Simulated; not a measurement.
# Rh2Lu2, a composed functional: a self-consistent calculation at fixed positions

Program: an electronic-structure code (development build), plane waves with its own PAW datasets. The cell is strained, with displaced atoms. It was generated, and needn't be a real material.

## Input

Lengths are in Å, energies in eV and positions fractional. Keys for the starting density, mixing and convergence are left out.

```yaml
crystal:
  lattice:
    - [3.229982, 0.025387, -3.275029]
    - [0.014262, 3.289305, -0.011125]
    - [3.220161, 0.003136, 3.265208]
  atoms:
    - { symbol: Rh, position: [0.991304, 0.494695, 0.501516] }
    - { symbol: Rh, position: [0.512275, 0.503044, 0.007244] }
    - { symbol: Lu, position: [0.002515, 0.004237, 0.007553] }
    - { symbol: Lu, position: [0.470579, 0.070444, 0.486119] }
kpoints:
  mp_grid: { grid: [2, 3, 2], shift: [0, 0, 0] }
magnetization:
  spin_polarized: false
scf:
  occupations: { method: fermi_dirac, width: 0.0152 }
hamiltonian:
  pseudopotentials: { kind: paw }
  xc:
    exchange: pbe
    correlation: pbe
    exx: { coeff: 0.355, omega: 0.167 }
basis:
  ecutwfc: 420
```

## Result

The hybrid ran on the mesh above. Its free energy and density were then corrected to a 4×6×4 mesh, by adding the change that a PBE run showed between the two meshes.

- Free energy: -42279.5906 eV per cell, -10569.8976 eV per atom (its zero depends on the PAW datasets)
- Valence electrons: 84
- k-points at the start of the run: 8
- Spin: not polarised

Electrons near each atom are the smooth valence density's integral over a sphere (radii in Å: Rh 1.40, Lu 1.40). The spheres may overlap, only waves up to 11 Å⁻¹ are summed, and the values aren't ionic charges.

| Atom | Electrons |
|---|---|
| Rh 1 | 16.49 |
| Rh 2 | 16.48 |
| Lu 3 | 23.11 |
| Lu 4 | 23.17 |

Long-wave Fourier components of the smooth valence density, as the integral over the cell of the density times exp(-iG·r), in electrons:

| h k l | d, Å | Re | Im |
|---|---|---|---|
| 1 0 0 | 4.599 | 0.39 | -2.32 |
| 0 0 1 | 4.585 | 0.05 | -3.31 |
| 0 1 0 | 3.289 | 11.2 | -8.44 |
| 1 0 -1 | 3.270 | 13.0 | 1.96 |
| 1 0 1 | 3.225 | 12.4 | 4.59 |
| 1 1 0 | 2.689 | 0.48 | 1.65 |
| 0 1 1 | 2.675 | 0.95 | 5.25 |
| 0 1 -1 | 2.671 | 2.16 | 8.57 |
| 1 -1 0 | 2.662 | 3.00 | -9.94 |
| 1 1 -1 | 2.327 | 44.4 | -4.40 |
| 1 1 1 | 2.313 | 44.7 | -4.23 |
| 1 -1 -1 | 2.311 | 42.9 | 8.34 |
| 2 0 0 | 2.300 | 43.7 | 4.33 |
| 0 0 2 | 2.293 | 44.3 | 0.23 |

This state isn't known to be the ground state.
